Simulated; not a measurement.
# NiZrSnPd3YbB, PBE: a self-consistent calculation at fixed positions

Program: an electronic-structure code (development build), plane waves with its own PAW datasets. The cell is a stack of two films. It was generated, and needn't be a real material.

## Input

Lengths are in Å, energies in eV and positions fractional. Keys for the starting density, mixing and convergence are left out.

```yaml
crystal:
  lattice:
    - [4.354074, -0.146614, -0.076588]
    - [0.146614, -4.282535, -0.037686]
    - [-0.142697, 0.070217, 8.199497]
  atoms:
    - { symbol: Ni, position: [0.515048, 0.637019, 0.089031] }
    - { symbol: Zr, position: [0.021424, 0.623351, 0.315425] }
    - { symbol: Sn, position: [0.098238, 0.113919, 0.09583] }
    - { symbol: Pd, position: [0.567584, 0.441263, 0.566684] }
    - { symbol: Pd, position: [0.048839, 0.448781, 0.795814] }
    - { symbol: Pd, position: [0.088699, 0.944259, 0.561007] }
    - { symbol: Yb, position: [0.599206, 0.938832, 0.803269] }
    - { symbol: B, position: [0.055019, 0.420695, 0.539023] }
kpoints:
  mp_grid: { grid: [4, 4, 3], shift: [0.5, 0.5, 0.5] }
magnetization:
  spin_polarized: false
scf:
  occupations: { method: cold, width: 0.0393 }
  lower_state_search: "off"
hamiltonian:
  pseudopotentials: { kind: paw }
  xc: pbe
basis:
  ecutwfc: 420
```

## Result

- Free energy: -50917.7231 eV per cell, -6364.7154 eV per atom (its zero depends on the PAW datasets)
- Energy extrapolated to zero smearing: -50917.7226 eV per cell
- Valence electrons: 125
- k-points at the start of the run: 24
- Spin: not polarised

Electrons near each atom are the smooth valence density's integral over a sphere (radii in Å: Ni 1.38, Zr 1.40, Sn 1.40, Pd 1.40, Yb 1.40, B 1.15). The spheres may overlap, only waves up to 11 Å⁻¹ are summed, and the values aren't ionic charges.

| Atom | Electrons |
|---|---|
| Ni 1 | 17.38 |
| Zr 2 | 10.32 |
| Sn 3 | 12.33 |
| Pd 4 | 17.41 |
| Pd 5 | 17.39 |
| Pd 6 | 17.58 |
| Yb 7 | 22.14 |
| B 8 | 3.33 |

Long-wave Fourier components of the smooth valence density, as its integral over the cell times exp(-iG·r), in electrons:

| h k l | d, Å | Re | Im |
|---|---|---|---|
| 0 0 1 | 8.195 | -0.65 | 25.0 |
| 1 0 0 | 4.345 | 0.16 | -1.07 |
| 0 1 0 | 4.275 | -5.48 | 12.2 |
| 0 0 2 | 4.098 | -0.51 | -19.2 |
| 1 0 -1 | 3.894 | -2.27 | 7.05 |
| 0 1 -1 | 3.815 | -1.98 | -4.56 |
| 1 0 1 | 3.785 | -20.5 | -3.91 |
| 0 1 1 | 3.766 | 8.37 | 13.4 |
| 1 1 0 | 3.155 | 0.05 | -14.3 |
| 1 0 -2 | 3.033 | 2.44 | -15.4 |
| 0 1 -2 | 2.981 | -0.99 | -6.03 |
| 1 1 -1 | 2.981 | -10.2 | 5.89 |
| 1 -1 0 | 2.949 | 9.15 | 11.0 |
| 0 1 2 | 2.935 | -3.00 | 1.40 |

This state isn't known to be the ground state.
